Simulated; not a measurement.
# Br6La2, Hartree-Fock: a self-consistent calculation at fixed positions

Program: an electronic-structure code (development build), plane waves with its own PAW datasets. The cell matches entry 1540318 of the Crystallography Open Database, at 1.014 times its volume per atom.

## Input

Lengths are in Å, energies in eV and positions fractional. Keys for the starting density, mixing and convergence are left out.

```yaml
crystal:
  lattice:
    - [8.002798, 0.0, 0.0]
    - [-4.001399, 6.930628, 0.0]
    - [0.0, 0.0, 4.533425]
  atoms:
    - { symbol: Br, position: [0.38506, 0.29878, 0.25] }
    - { symbol: Br, position: [0.08628, 0.38506, 0.75] }
    - { symbol: Br, position: [0.70122, 0.08628, 0.25] }
    - { symbol: Br, position: [0.61494, 0.70122, 0.75] }
    - { symbol: Br, position: [0.91372, 0.61494, 0.25] }
    - { symbol: Br, position: [0.29878, 0.91372, 0.75] }
    - { symbol: La, position: [0.3333, 0.6667, 0.25] }
    - { symbol: La, position: [0.6666, 0.3333, 0.75] }
kpoints:
  mp_grid: { grid: [2, 2, 2], shift: [0, 0, 0] }
magnetization:
  spin_polarized: false
scf:
  occupations: { method: cold, width: 0.2695 }
hamiltonian:
  pseudopotentials: { kind: paw }
  xc: hf
basis:
  ecutwfc: 420
```

## Result

The hybrid ran on the mesh above. Its free energy and density were then corrected to a 3×3×4 mesh, by adding the change that a PBE run showed between the two meshes.

- Free energy: -28841.6688 eV per cell, -3605.2086 eV per atom (its zero depends on the PAW datasets)
- Valence electrons: 64
- k-points at the start of the run: 8
- Spin: not polarised

Electrons near each atom are the smooth valence density's integral over a sphere (radii in Å: Br 1.40, La 1.40). The spheres may overlap, only waves up to 11 Å⁻¹ are summed, and the values aren't ionic charges.

| Atom | Electrons |
|---|---|
| Br 1 | 6.22 |
| Br 2 | 6.22 |
| Br 3 | 6.22 |
| Br 4 | 6.22 |
| Br 5 | 6.22 |
| Br 6 | 6.22 |
| La 7 | 7.84 |
| La 8 | 7.84 |

Long-wave Fourier components of the smooth valence density, as its integral over the cell times exp(-iG·r), in electrons:

| h k l | d, Å | Re | Im |
|---|---|---|---|
| 0 1 0 | 6.931 | -10.7 | 0.00 |
| 1 0 0 | 6.931 | -10.7 | 0.00 |
| 1 -1 0 | 6.931 | -10.7 | 0.00 |
| 1 1 0 | 4.001 | 1.38 | 0.00 |
| 1 -2 0 | 4.001 | 1.38 | 0.00 |
| 2 -1 0 | 4.001 | 1.38 | 0.01 |
| 0 1 1 | 3.794 | 2.49 | 0.00 |
| 0 1 -1 | 3.794 | -2.49 | 0.00 |
| 1 0 1 | 3.794 | -2.48 | 0.00 |
| 1 0 -1 | 3.794 | 2.48 | 0.00 |
| 1 -1 1 | 3.794 | 2.48 | 0.00 |
| 1 -1 -1 | 3.794 | -2.48 | 0.00 |
| 0 2 0 | 3.465 | -6.20 | 0.00 |
| 2 0 0 | 3.465 | -6.20 | 0.00 |

This state isn't known to be the ground state.
